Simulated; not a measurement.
# NiI2, PBE: a self-consistent calculation at fixed positions

Program: an electronic-structure code (development build), plane waves with its own PAW datasets. The cell is disordered. It was generated, and needn't be a real material.

## Input

Lengths are in Å, energies in eV and positions fractional. Keys for the starting density, mixing and convergence are left out.

```yaml
crystal:
  lattice:
    - [4.225439, 0.263072, 0.112358]
    - [0.480849, 5.089049, -0.287735]
    - [-0.748745, 0.653265, 4.101322]
  atoms:
    - { symbol: Ni, position: [0.569738, 0.309923, 0.343512] }
    - { symbol: I, position: [0.767472, 0.669591, 0.837355] }
    - { symbol: I, position: [0.172188, 0.1093, 0.819363] }
kpoints:
  mp_grid: { grid: [4, 4, 4], shift: [0.5, 0.0, 0.5] }
magnetization:
  spin_polarized: false
scf:
  occupations: { method: fermi_dirac }
  lower_state_search: "off"
hamiltonian:
  pseudopotentials: { kind: paw }
  xc: pbe
basis:
  ecutwfc: 420
```

## Result

- Free energy: -20863.3116 eV per cell, -6954.4372 eV per atom (its zero depends on the PAW datasets)
- Energy extrapolated to zero smearing: -20863.2397 eV per cell
- Valence electrons: 52
- k-points at the start of the run: 32
- Spin: not polarised

Electrons near each atom are the smooth valence density's integral over a sphere (radii in Å: Ni 1.38, I 1.40). The spheres may overlap, only waves up to 11 Å⁻¹ are summed, and the values aren't ionic charges.

| Atom | Electrons |
|---|---|
| Ni 1 | 17.00 |
| I 2 | 15.03 |
| I 3 | 15.02 |

Long-wave Fourier components of the smooth valence density, as its integral over the cell times exp(-iG·r), in electrons:

| h k l | d, Å | Re | Im |
|---|---|---|---|
| 0 1 0 | 5.030 | -1.98 | -11.6 |
| 0 0 1 | 4.154 | 3.37 | 9.39 |
| 1 0 0 | 4.133 | -6.62 | 7.90 |
| 1 1 0 | 3.494 | -2.16 | -5.55 |
| 0 1 1 | 3.385 | -9.26 | 17.0 |
| 1 0 -1 | 3.190 | 5.28 | -17.7 |
| 0 1 -1 | 3.047 | 15.9 | 1.89 |
| 1 -1 0 | 2.959 | 16.5 | -23.1 |
| 1 1 -1 | 2.754 | -29.3 | 6.20 |
| 1 0 1 | 2.724 | 13.0 | 12.8 |
| 1 -1 -1 | 2.638 | 10.8 | -11.5 |
| 1 1 1 | 2.600 | 7.84 | -26.3 |
| 0 2 0 | 2.515 | -11.9 | -7.15 |
| 1 2 0 | 2.329 | 4.49 | -20.8 |

This state isn't known to be the ground state.
